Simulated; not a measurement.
# FeCo, PBEsol: a self-consistent calculation at fixed positions

Program: an electronic-structure code (development build), plane waves with its own PAW datasets. The cell is a known structure type with other elements put in, at an estimated volume, with no exact symmetry. It was generated, and needn't be a real material.

## Input

Lengths are in Å, energies in eV and positions fractional. Keys for the starting density, mixing and convergence are left out.

```yaml
crystal:
  lattice:
    - [2.63136763, -0.05489652, -0.02462572]
    - [0.01569605, 2.59722503, 0.07393051]
    - [0.13429078, -0.00655872, 3.55298642]
  atoms:
    - { symbol: Fe, position: [0.012891804, 0.016378855, 0.005020318], spin: 3.15, spin_axis: [0.0, 0.0, 1.0] }
    - { symbol: Co, position: [0.499382208, 0.485044714, 0.508206897], spin: 2.36, spin_axis: [1.0, 0.0, 0.0] }
kpoints:
  mp_grid: { grid: [7, 7, 5], shift: [0.5, 0.0, 0.0] }
magnetization:
  noncollinear: true
  spin_orbit: false
scf:
  occupations: { method: fermi_dirac, width: 0.1144 }
hamiltonian:
  pseudopotentials: { kind: paw }
  xc: pbesol
basis:
  ecutwfc: 420
```

## Result

The moments were held by a constraint that the input above leaves out: spin_locking {"lock_directions": true}.

- Free energy: -9541.3333 eV per cell, -4770.6666 eV per atom (its zero depends on the PAW datasets)
- Energy extrapolated to zero smearing: -9541.2526 eV per cell
- Valence electrons: 33
- k-points at the start of the run: 123
- Spin: spinor wavefunctions
- Total spin moment of the cell: about (0.0, 0.0, 2.5) μB

Electrons near each atom are the smooth valence density's integral over a sphere (radii in Å: Fe 1.40, Co 1.39). The spheres may overlap, only waves up to 11 Å⁻¹ are summed, and the values aren't ionic charges. The spin moments are the program's own, under a smooth weight round each atom that overlaps its neighbours', so an atom can show some of a neighbour's spin and they needn't add up to the total.

| Atom | Electrons | Spin moment (x, y, z), μB |
|---|---|---|
| Fe 1 | 15.74 | 0.00, 0.00, 2.38 |
| Co 2 | 16.81 | 0.00, 0.00, 0.03 |

Long-wave Fourier components of the smooth valence density, as its integral over the cell times exp(-iG·r), in electrons:

| h k l | d, Å | Re | Im |
|---|---|---|---|
| 0 0 1 | 3.553 | -1.15 | 0.31 |
| 1 0 0 | 2.631 | -1.24 | -0.90 |
| 0 1 0 | 2.597 | -1.22 | -2.16 |
| 1 0 1 | 2.144 | 18.9 | -1.48 |
| 0 1 1 | 2.124 | 18.7 | -0.76 |
| 1 0 -1 | 2.086 | 18.5 | 0.12 |
| 0 1 -1 | 2.070 | 18.3 | 0.81 |
| 1 -1 0 | 1.863 | 16.6 | -0.63 |
| 1 1 0 | 1.834 | 16.2 | -0.53 |
| 0 0 2 | 1.776 | 15.8 | -1.34 |
| 1 1 1 | 1.656 | -1.31 | -1.82 |
| 1 -1 1 | 1.651 | -1.08 | 1.05 |
| 1 -1 -1 | 1.649 | -1.16 | 0.66 |
| 1 1 -1 | 1.604 | -1.14 | -2.12 |
